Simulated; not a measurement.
# Ba4Sb4Zn, r2SCAN: a self-consistent calculation at fixed positions

Program: an electronic-structure code (development build), plane waves with its own PAW datasets. The cell is a crystal's, with a point defect. It was generated, and needn't be a real material.

## Input

Lengths are in Å, energies in eV and positions fractional. Keys for the starting density, mixing and convergence are left out.

```yaml
crystal:
  lattice:
    - [0.052781, 0.011499, 6.822213]
    - [6.987653, -3.511218, 3.458756]
    - [6.918372, 3.478794, -3.351574]
  atoms:
    - { symbol: Ba, position: [0.299617, 0.064434, 0.661038] }
    - { symbol: Ba, position: [0.693454, 0.946391, 0.338054] }
    - { symbol: Ba, position: [0.212196, 0.650714, 0.080973] }
    - { symbol: Ba, position: [0.796222, 0.343338, 0.921338] }
    - { symbol: Sb, position: [0.28887, 0.812831, 0.403186] }
    - { symbol: Sb, position: [0.697016, 0.195041, 0.59676] }
    - { symbol: Sb, position: [0.215896, 0.396642, 0.818798] }
    - { symbol: Sb, position: [0.795525, 0.596819, 0.179326] }
    - { symbol: Zn, position: [0.757265, 0.498101, 0.500509] }
kpoints:
  mp_grid: { grid: [4, 3, 3], shift: [0.0, 0.0, 0.5] }
magnetization:
  spin_polarized: false
scf:
  occupations: { method: fermi_dirac }
  lower_state_search: "off"
hamiltonian:
  pseudopotentials: { kind: paw }
  xc: r2scan
basis:
  ecutwfc: 500
```

## Result

- Free energy: -53188.9791 eV per cell, -5909.8866 eV per atom (its zero depends on the PAW datasets)
- Energy extrapolated to zero smearing: -53188.8800 eV per cell
- Valence electrons: 112
- k-points at the start of the run: 19
- Spin: not polarised

Electrons near each atom are the smooth valence density's integral over a sphere (radii in Å: Ba 1.40, Sb 1.40, Zn 1.40). The spheres may overlap, only waves up to 11 Å⁻¹ are summed, and the values aren't ionic charges.

| Atom | Electrons |
|---|---|
| Ba 1 | 7.37 |
| Ba 2 | 7.36 |
| Ba 3 | 7.37 |
| Ba 4 | 7.39 |
| Sb 5 | 13.19 |
| Sb 6 | 13.21 |
| Sb 7 | 13.19 |
| Sb 8 | 13.19 |
| Zn 9 | 11.34 |

Long-wave Fourier components of the smooth valence density, as its integral over the cell times exp(-iG·r), in electrons:

| h k l | d, Å | Re | Im |
|---|---|---|---|
| 0 1 1 | 6.952 | 18.1 | 0.15 |
| 0 1 0 | 6.265 | -17.3 | -1.44 |
| 0 0 1 | 6.242 | -16.1 | -0.02 |
| 1 1 0 | 6.162 | 0.16 | -10.1 |
| 1 0 -1 | 6.087 | 0.71 | -9.40 |
| 1 0 0 | 4.894 | -1.25 | 9.48 |
| 1 1 -1 | 4.878 | -2.21 | 9.97 |
| 1 2 0 | 4.020 | 21.6 | 9.98 |
| 1 1 1 | 4.017 | -21.5 | 9.17 |
| 1 -1 -1 | 3.987 | 22.1 | 9.48 |
| 1 0 -2 | 3.966 | -21.2 | 9.64 |
| 0 2 1 | 3.873 | -9.44 | -2.34 |
| 1 2 1 | 3.861 | 1.70 | -9.62 |
| 0 1 2 | 3.856 | -8.03 | 1.23 |

This state isn't known to be the ground state.
